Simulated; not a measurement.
# S8Pd2As2, PBE: a self-consistent calculation at fixed positions

Program: an electronic-structure code (development build), plane waves with its own PAW datasets. The cell is a known structure type with other elements put in, then strained and with its atoms displaced. It was generated, and needn't be a real material.

## Input

Lengths are in Å, energies in eV and positions fractional. Keys for the starting density, mixing and convergence are left out.

```yaml
crystal:
  lattice:
    - [5.935098, 0.02229, -0.017578]
    - [1.329183, 6.742223, -0.018934]
    - [0.324157, 1.576442, 7.72779]
  atoms:
    - { symbol: S, position: [0.395493, 0.214633, 0.387672] }
    - { symbol: S, position: [0.604434, 0.771483, 0.62696] }
    - { symbol: S, position: [0.066327, 0.018786, 0.709883] }
    - { symbol: S, position: [0.996023, 0.975923, 0.259621] }
    - { symbol: S, position: [0.202178, 0.526109, 0.651827] }
    - { symbol: S, position: [0.854639, 0.473482, 0.328788] }
    - { symbol: Pd, position: [0.98058, 0.946359, 0.015001] }
    - { symbol: Pd, position: [0.456955, 0.514415, 0.479343] }
    - { symbol: S, position: [0.649712, 0.33477, 0.96611] }
    - { symbol: S, position: [0.279011, 0.679081, 0.019766] }
    - { symbol: As, position: [0.757166, 0.242324, 0.253381] }
    - { symbol: As, position: [0.270066, 0.68313, 0.788146] }
kpoints:
  mp_grid: { grid: [3, 3, 3], shift: [0.0, 0.0, 0.0] }
magnetization:
  spin_polarized: false
scf:
  occupations: { method: fermi_dirac, width: 0.0362 }
  lower_state_search: "off"
hamiltonian:
  pseudopotentials: { kind: paw }
  xc: pbe
basis:
  ecutwfc: 420
```

## Result

- Free energy: -30866.3494 eV per cell, -2572.1958 eV per atom (its zero depends on the PAW datasets)
- Energy extrapolated to zero smearing: -30866.3307 eV per cell
- Valence electrons: 114
- k-points at the start of the run: 14
- Spin: not polarised

Electrons near each atom are the smooth valence density's integral over a sphere (radii in Å: S 1.32, Pd 1.40, As 1.40). The spheres may overlap, only waves up to 11 Å⁻¹ are summed, and the values aren't ionic charges.

| Atom | Electrons |
|---|---|
| S 1 | 5.11 |
| S 2 | 5.04 |
| S 3 | 5.18 |
| S 4 | 5.88 |
| S 5 | 6.51 |
| S 6 | 5.48 |
| Pd 7 | 17.66 |
| Pd 8 | 17.56 |
| S 9 | 5.13 |
| S 10 | 5.95 |
| As 11 | 14.74 |
| As 12 | 15.60 |

Long-wave Fourier components of the smooth valence density, as its integral over the cell times exp(-iG·r), in electrons:

| h k l | d, Å | Re | Im |
|---|---|---|---|
| 0 0 1 | 7.732 | -1.42 | -3.71 |
| 0 1 0 | 6.604 | -8.57 | 6.03 |
| 1 0 0 | 5.819 | 1.59 | -5.60 |
| 0 1 1 | 5.598 | -2.08 | 1.88 |
| 1 1 0 | 4.857 | 59.9 | 13.2 |
| 1 0 -1 | 4.651 | -0.20 | 7.08 |
| 1 0 1 | 4.648 | 53.8 | -0.89 |
| 0 1 -1 | 4.594 | 52.0 | 11.8 |
| 1 1 1 | 4.410 | 11.1 | 3.03 |
| 1 -1 0 | 3.999 | 6.81 | 6.73 |
| 1 1 -1 | 3.868 | 14.3 | 8.24 |
| 0 0 2 | 3.866 | 2.42 | 5.43 |
| 1 -1 -1 | 3.740 | 4.83 | -7.40 |
| 0 1 2 | 3.667 | 2.43 | -1.44 |

This state isn't known to be the ground state.
